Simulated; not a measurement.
# N2H4, r2SCAN: a self-consistent calculation at fixed positions

Program: an electronic-structure code (development build), plane waves with its own PAW datasets. The system is an isolated atom, molecule or cluster in a periodic box.

## Input

Lengths are in Å, energies in eV and positions fractional. Keys for the starting density, mixing and convergence are left out.

```yaml
crystal:
  lattice:
    - [10.956447, 0.0, 0.0]
    - [0.0, 10.310529, 0.0]
    - [0.0, 0.0, 11.090606]
  atoms:
    - { symbol: "N", position: [0.504571902, 0.503877771, 0.569254898], spin: 0.5 }
    - { symbol: "N", position: [0.502400548, 0.516381932, 0.435773092], spin: 0.5 }
    - { symbol: H, position: [0.438443646, 0.553143894, 0.596928216], spin: 0.0 }
    - { symbol: H, position: [0.588764292, 0.543709087, 0.589161429], spin: 0.0 }
    - { symbol: H, position: [0.544259184, 0.446856106, 0.403071784], spin: 0.0 }
    - { symbol: H, position: [0.411235708, 0.495198422, 0.416156546], spin: 0.0 }
kpoints:
  mp_grid: { grid: [1, 1, 1], shift: [0.0, 0.0, 0.0] }
magnetization:
  spin_polarized: true
scf:
  occupations: { method: gaussian, width: 0.0915 }
hamiltonian:
  pseudopotentials: { kind: paw }
  xc: r2scan
basis:
  ecutwfc: 500
total_charge: 1
```

## Result

- Free energy: -826.0961 eV per cell, -137.6827 eV per atom (its zero depends on the PAW datasets)
- Energy extrapolated to zero smearing: -826.0961 eV per cell
- Valence electrons: 13
- k-points at the start of the run: 1
- Spin: collinear
- Total spin moment of the cell: about 1.0 μB

Electrons near each atom are the smooth valence density's integral over a sphere (radii in Å: N 1.02, H 0.66). The spheres may overlap, only waves up to 11 Å⁻¹ are summed, and the values aren't ionic charges. The spin moments are the program's own, from other spheres that don't overlap.

| Atom | Electrons | Spin moment, μB |
|---|---|---|
| N 1 | 5.32 | 0.12 |
| N 2 | 5.34 | 0.11 |
| H 3 | 1.11 | 0.00 |
| H 4 | 0.90 | 0.01 |
| H 5 | 1.13 | 0.01 |
| H 6 | 0.90 | 0.00 |

Long-wave Fourier components of the smooth valence density, as its integral over the cell times exp(-iG·r), in electrons:

| h k l | d, Å | Re | Im |
|---|---|---|---|
| 0 0 1 | 11.091 | -11.3 | 0.14 |
| 1 0 0 | 10.956 | -12.3 | 0.14 |
| 0 1 0 | 10.310 | -12.4 | 0.79 |
| 1 0 1 | 7.794 | 10.6 | -0.25 |
| 1 0 -1 | 7.794 | 10.9 | 0.01 |
| 0 1 1 | 7.551 | 10.6 | -0.82 |
| 0 1 -1 | 7.551 | 11.0 | -0.55 |
| 1 1 0 | 7.509 | 11.8 | -0.86 |
| 1 -1 0 | 7.509 | 11.8 | 0.61 |
| 1 1 1 | 6.218 | -10.0 | 0.85 |
| 1 1 -1 | 6.218 | -10.6 | 0.66 |
| 1 -1 1 | 6.218 | -10.3 | -0.39 |
| 1 -1 -1 | 6.218 | -10.3 | -0.68 |
| 0 0 2 | 5.545 | 7.07 | -0.18 |

This state isn't known to be the ground state.
